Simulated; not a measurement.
# B2ErCo2, PBE: a self-consistent calculation at fixed positions

Program: an electronic-structure code (development build), plane waves with its own PAW datasets. The cell is strained, with displaced atoms. It was generated, and needn't be a real material.

## Input

Lengths are in Å, energies in eV and positions fractional. Keys for the starting density, mixing and convergence are left out.

```yaml
crystal:
  lattice:
    - [0.02042, 3.51008, -0.019939]
    - [3.608891, 0.02042, -0.005669]
    - [1.82198, 1.791014, -4.530871]
  atoms:
    - { symbol: B, position: [0.320762, 0.38484, 0.264241] }
    - { symbol: B, position: [0.631332, 0.616585, 0.742902] }
    - { symbol: Er, position: [0.017006, 0.967458, 0.997879] }
    - { symbol: Co, position: [0.746289, 0.236555, 0.532137] }
    - { symbol: Co, position: [0.235149, 0.763045, 0.510728] }
kpoints:
  mp_grid: { grid: [6, 5, 4], shift: [0.0, 0.5, 0.5] }
magnetization:
  spin_polarized: false
scf:
  occupations: { method: fermi_dirac }
  lower_state_search: "off"
hamiltonian:
  pseudopotentials: { kind: paw }
  xc: pbe
basis:
  ecutwfc: 420
```

## Result

- Free energy: -22652.0301 eV per cell, -4530.4060 eV per atom (its zero depends on the PAW datasets)
- Energy extrapolated to zero smearing: -22651.7415 eV per cell
- Valence electrons: 62
- k-points at the start of the run: 60
- Spin: not polarised

Electrons near each atom are the smooth valence density's integral over a sphere (radii in Å: B 1.15, Er 1.40, Co 1.39). The spheres may overlap, only waves up to 11 Å⁻¹ are summed, and the values aren't ionic charges.

| Atom | Electrons |
|---|---|
| B 1 | 2.87 |
| B 2 | 3.01 |
| Er 3 | 20.17 |
| Co 4 | 17.42 |
| Co 5 | 17.35 |

Long-wave Fourier components of the smooth valence density, as its integral over the cell times exp(-iG·r), in electrons:

| h k l | d, Å | Re | Im |
|---|---|---|---|
| 0 0 1 | 4.518 | -11.6 | 4.22 |
| 0 1 1 | 3.355 | 12.8 | 3.49 |
| 0 1 0 | 3.348 | 15.0 | 3.20 |
| 1 0 1 | 3.284 | 10.1 | -1.58 |
| 1 0 0 | 3.259 | 14.5 | -1.85 |
| 1 1 1 | 2.530 | -8.04 | 3.41 |
| 1 -1 0 | 2.502 | -8.52 | -4.87 |
| 0 1 2 | 2.316 | 11.8 | 2.93 |
| 0 1 -1 | 2.309 | 9.59 | 1.85 |
| 1 0 2 | 2.299 | 16.3 | -1.60 |
| 1 0 -1 | 2.273 | 13.5 | -1.02 |
| 0 0 2 | 2.259 | 30.1 | -5.19 |
| 1 1 2 | 2.218 | 31.5 | -2.91 |
| 1 1 0 | 2.198 | 31.6 | 2.27 |

This state isn't known to be the ground state.
